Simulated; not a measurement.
# WSe, a composed functional: a self-consistent calculation at fixed positions

Program: an electronic-structure code (development build), plane waves with its own PAW datasets. The cell is a known structure type with other elements put in, at an estimated volume. It was generated, and needn't be a real material.

## Input

Lengths are in Å, energies in eV and positions fractional. Keys for the starting density, mixing and convergence are left out.

```yaml
crystal:
  lattice:
    - [0.0, 2.713128, 2.713128]
    - [2.713128, 0.0, 2.713128]
    - [2.713128, 2.713128, 0.0]
  atoms:
    - { symbol: W, position: [0.0, 0.0, 0.0] }
    - { symbol: Se, position: [0.25, 0.25, 0.25] }
kpoints:
  mp_grid: { grid: [6, 6, 6], shift: [0.0, 0.0, 0.0] }
magnetization:
  spin_polarized: false
scf:
  occupations: { method: fermi_dirac }
  lower_state_search: "off"
hamiltonian:
  pseudopotentials: { kind: paw }
  xc: { exchange: r2scan, correlation: pbesol }
basis:
  ecutwfc: 500
```

## Result

- Free energy: -15891.6258 eV per cell, -7945.8129 eV per atom (its zero depends on the PAW datasets)
- Energy extrapolated to zero smearing: -15891.5827 eV per cell
- Valence electrons: 30
- k-points at the start of the run: 16
- Spin: not polarised

Electrons near each atom are the smooth valence density's integral over a sphere (radii in Å: W 1.40, Se 1.40). The spheres may overlap, only waves up to 11 Å⁻¹ are summed, and the values aren't ionic charges.

| Atom | Electrons |
|---|---|
| W 1 | 12.81 |
| Se 2 | 15.93 |

Long-wave Fourier components of the smooth valence density, as its integral over the cell times exp(-iG·r), in electrons:

| h k l | d, Å | Re | Im |
|---|---|---|---|
| 1 1 1 | 3.133 | 7.74 | 11.2 |
| 0 0 1 | 3.133 | 7.74 | -11.2 |
| 0 1 0 | 3.133 | 7.74 | -11.2 |
| 1 0 0 | 3.133 | 7.74 | -11.2 |
| 0 1 1 | 2.713 | -3.60 | 0.00 |
| 1 0 1 | 2.713 | -3.60 | 0.00 |
| 1 1 0 | 2.713 | -3.60 | 0.00 |
| 1 1 2 | 1.919 | 11.1 | 0.00 |
| 1 2 1 | 1.919 | 11.1 | 0.00 |
| 1 -1 0 | 1.919 | 11.1 | 0.00 |
| 2 1 1 | 1.919 | 11.1 | 0.00 |
| 0 1 -1 | 1.919 | 11.1 | 0.00 |
| 1 0 -1 | 1.919 | 11.1 | 0.00 |
| 0 2 1 | 1.636 | 2.40 | 6.16 |

This state isn't known to be the ground state.
